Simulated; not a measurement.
# N6Th3Li6, PBE: a self-consistent calculation at fixed positions

Program: an electronic-structure code (development build), plane waves with its own PAW datasets. The cell is strained, with displaced atoms. It was generated, and needn't be a real material.

## Input

Lengths are in Å, energies in eV and positions fractional. Keys for the starting density, mixing and convergence are left out.

```yaml
crystal:
  lattice:
    - [3.255578, 5.649459, 0.002636]
    - [-3.248388, 5.645307, 0.002988]
    - [-0.000306, 0.002815, 5.626585]
  atoms:
    - { symbol: "N", position: [0.348256, 0.648952, 0.302676] }
    - { symbol: "N", position: [0.970946, 0.335505, 0.258647] }
    - { symbol: "N", position: [0.696456, 0.973334, 0.287562] }
    - { symbol: "N", position: [0.706337, 0.28332, 0.714199] }
    - { symbol: "N", position: [0.027547, 0.659563, 0.712508] }
    - { symbol: "N", position: [0.317117, 0.010673, 0.738265] }
    - { symbol: Th, position: [0.978062, 0.014649, 0.013486] }
    - { symbol: Th, position: [0.319707, 0.305203, 0.042687] }
    - { symbol: Th, position: [0.683211, 0.644496, 0.989198] }
    - { symbol: Li, position: [0.358045, 0.676877, 0.647469] }
    - { symbol: Li, position: [0.950362, 0.352999, 0.629116] }
    - { symbol: Li, position: [0.713824, 0.945109, 0.645036] }
    - { symbol: Li, position: [0.64736, 0.350666, 0.337676] }
    - { symbol: Li, position: [0.07615, 0.629494, 0.381277] }
    - { symbol: Li, position: [0.291547, 0.029503, 0.364847] }
kpoints:
  mp_grid: { grid: [3, 3, 3], shift: [0.5, 0.5, 0.5] }
magnetization:
  spin_polarized: false
scf:
  occupations: { method: fermi_dirac }
  lower_state_search: "off"
hamiltonian:
  pseudopotentials: { kind: paw }
  xc: pbe
basis:
  ecutwfc: 420
```

## Result

- Free energy: -43241.6175 eV per cell, -2882.7745 eV per atom (its zero depends on the PAW datasets)
- Energy extrapolated to zero smearing: -43241.6163 eV per cell
- Valence electrons: 84
- k-points at the start of the run: 14
- Spin: not polarised

Electrons near each atom are the smooth valence density's integral over a sphere (radii in Å: N 1.02, Th 1.40, Li 1.40). The spheres may overlap, only waves up to 11 Å⁻¹ are summed, and the values aren't ionic charges.

| Atom | Electrons |
|---|---|
| N 1 | 4.69 |
| N 2 | 4.82 |
| N 3 | 4.65 |
| N 4 | 4.69 |
| N 5 | 4.66 |
| N 6 | 4.66 |
| Th 7 | 8.62 |
| Th 8 | 8.55 |
| Th 9 | 8.55 |
| Li 10 | 3.33 |
| Li 11 | 3.43 |
| Li 12 | 3.39 |
| Li 13 | 3.54 |
| Li 14 | 3.71 |
| Li 15 | 3.18 |

Long-wave Fourier components of the smooth valence density, as its integral over the cell times exp(-iG·r), in electrons:

| h k l | d, Å | Re | Im |
|---|---|---|---|
| 1 1 0 | 5.647 | 1.08 | -1.36 |
| 1 0 0 | 5.639 | 3.44 | 1.80 |
| 0 1 0 | 5.633 | -0.02 | -1.98 |
| 0 0 1 | 5.627 | 9.79 | -2.07 |
| 1 1 1 | 3.988 | -1.03 | -2.15 |
| 1 1 -1 | 3.984 | -3.58 | -1.89 |
| 1 0 1 | 3.984 | -0.63 | 2.32 |
| 1 0 -1 | 3.982 | 2.10 | 0.16 |
| 0 1 1 | 3.982 | -0.96 | -0.86 |
| 0 1 -1 | 3.980 | 3.60 | -4.53 |
| 2 1 0 | 3.260 | -1.86 | 2.80 |
| 1 2 0 | 3.257 | -5.25 | 1.19 |
| 1 -1 0 | 3.252 | -3.17 | 2.03 |
| 2 2 0 | 2.824 | -1.73 | -0.77 |

This state isn't known to be the ground state.
